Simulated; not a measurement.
# YbBiGa5, LDA with spin-orbit coupling: a self-consistent calculation at fixed positions

Program: an electronic-structure code (development build), plane waves with its own PAW datasets. The cell is a known structure type with other elements put in, at an estimated volume. It was generated, and needn't be a real material.

## Input

Lengths are in Å, energies in eV and positions fractional. Keys for the starting density, mixing and convergence are left out.

```yaml
crystal:
  lattice:
    - [4.446725, 0.0, 0.0]
    - [0.0, 4.446725, 0.0]
    - [0.0, 0.0, 7.139169]
  atoms:
    - { symbol: Yb, position: [0.0, 0.0, 0.0] }
    - { symbol: Bi, position: [0.0, 0.0, 0.5] }
    - { symbol: Ga, position: [0.5, 0.5, 0.0] }
    - { symbol: Ga, position: [0.5, 0.0, 0.30735] }
    - { symbol: Ga, position: [0.0, 0.5, 0.30735] }
    - { symbol: Ga, position: [0.5, 0.0, 0.69265] }
    - { symbol: Ga, position: [0.0, 0.5, 0.69265] }
kpoints:
  mp_grid: { grid: [4, 4, 3], shift: [0.5, 0.5, 0.5] }
magnetization:
  noncollinear: true
  spin_orbit: true
scf:
  occupations: { method: fermi_dirac }
hamiltonian:
  pseudopotentials: { kind: paw_fr }
  xc: lda
basis:
  ecutwfc: 420
```

## Result

- Free energy: -44235.2388 eV per cell, -6319.3198 eV per atom (its zero depends on the PAW datasets)
- Energy extrapolated to zero smearing: -44235.1552 eV per cell
- Valence electrons: 104
- k-points at the start of the run: 6
- Spin: spinor wavefunctions, with every site's spin moment under 0.01 μB

Electrons near each atom are the smooth valence density's integral over a sphere (radii in Å: Yb 1.40, Bi 1.40, Ga 1.40). The spheres may overlap, only waves up to 11 Å⁻¹ are summed, and the values aren't ionic charges.

| Atom | Electrons |
|---|---|
| Yb 1 | 22.23 |
| Bi 2 | 13.42 |
| Ga 3 | 11.99 |
| Ga 4 | 12.20 |
| Ga 5 | 12.20 |
| Ga 6 | 12.20 |
| Ga 7 | 12.20 |

Long-wave Fourier components of the smooth valence density, as its integral over the cell times exp(-iG·r), in electrons:

| h k l | d, Å | Re | Im |
|---|---|---|---|
| 0 0 1 | 7.139 | 4.00 | 0.00 |
| 0 1 0 | 4.447 | 19.7 | 0.00 |
| 1 0 0 | 4.447 | 19.7 | 0.00 |
| 0 1 1 | 3.774 | -1.43 | 0.00 |
| 0 1 -1 | 3.774 | -1.43 | 0.00 |
| 1 0 1 | 3.774 | -1.43 | 0.00 |
| 1 0 -1 | 3.774 | -1.43 | 0.00 |
| 0 0 2 | 3.570 | 7.50 | 0.00 |
| 1 1 0 | 3.144 | -2.86 | 0.00 |
| 1 -1 0 | 3.144 | -2.86 | 0.00 |
| 1 1 1 | 2.878 | 29.8 | 0.00 |
| 1 1 -1 | 2.878 | 29.8 | 0.00 |
| 1 -1 1 | 2.878 | 29.8 | 0.00 |
| 1 -1 -1 | 2.878 | 29.8 | 0.00 |

This state isn't known to be the ground state.
